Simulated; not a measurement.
# Si2S4, a composed functional: a self-consistent calculation at fixed positions

Program: an electronic-structure code (development build), plane waves with its own PAW datasets. The cell matches entry 1010409 of the Crystallography Open Database, at 0.974 times its volume per atom.

## Input

Lengths are in Å, energies in eV and positions fractional. Keys for the starting density, mixing and convergence are left out.

```yaml
crystal:
  lattice:
    - [0.0, 0.0, 5.491105]
    - [4.742769, -2.800067, 2.745553]
    - [4.742769, 2.800067, -2.745553]
  atoms:
    - { symbol: Si, position: [0.25, 0.0, 0.0] }
    - { symbol: Si, position: [0.75, 0.0, 0.0] }
    - { symbol: S, position: [0.217, 0.9, 0.334] }
    - { symbol: S, position: [0.783, 0.1, 0.666] }
    - { symbol: S, position: [0.283, 0.334, 0.9] }
    - { symbol: S, position: [0.717, 0.666, 0.1] }
kpoints:
  mp_grid: { grid: [5, 4, 4], shift: [0.5, 0.0, 0.0] }
magnetization:
  spin_polarized: false
scf:
  occupations: { method: fermi_dirac }
  lower_state_search: "off"
hamiltonian:
  pseudopotentials: { kind: paw }
  xc: { exchange: r2scan, correlation: pbe }
basis:
  ecutwfc: 500
```

## Result

- Free energy: -4906.4669 eV per cell, -817.7445 eV per atom (its zero depends on the PAW datasets)
- Energy extrapolated to zero smearing: -4906.4669 eV per cell
- Valence electrons: 32
- k-points at the start of the run: 27
- Spin: not polarised

Electrons near each atom are the smooth valence density's integral over a sphere (radii in Å: Si 1.40, S 1.32). The spheres may overlap, only waves up to 11 Å⁻¹ are summed, and the values aren't ionic charges.

| Atom | Electrons |
|---|---|
| Si 1 | 4.08 |
| Si 2 | 4.08 |
| S 3 | 5.52 |
| S 4 | 5.52 |
| S 5 | 5.52 |
| S 6 | 5.52 |

Long-wave Fourier components of the smooth valence density, as its integral over the cell times exp(-iG·r), in electrons:

| h k l | d, Å | Re | Im |
|---|---|---|---|
| 0 0 1 | 4.822 | 7.20 | 0.00 |
| 0 1 0 | 4.822 | 7.20 | 0.00 |
| 0 1 1 | 4.743 | 6.31 | 0.00 |
| 1 0 -2 | 3.022 | -10.4 | 0.00 |
| 1 1 1 | 3.022 | -10.4 | 0.00 |
| 1 2 0 | 3.022 | 10.4 | 0.00 |
| 1 -1 -1 | 3.022 | 10.4 | 0.00 |
| 0 1 -1 | 2.800 | -6.50 | 0.00 |
| 0 1 2 | 2.753 | 0.19 | 0.00 |
| 0 2 1 | 2.753 | 0.19 | 0.00 |
| 2 1 -1 | 2.746 | 7.87 | 0.00 |
| 1 0 1 | 2.412 | -2.07 | 0.00 |
| 1 1 -2 | 2.412 | -2.07 | 0.00 |
| 1 2 -1 | 2.412 | 2.07 | 0.00 |

This state isn't known to be the ground state.
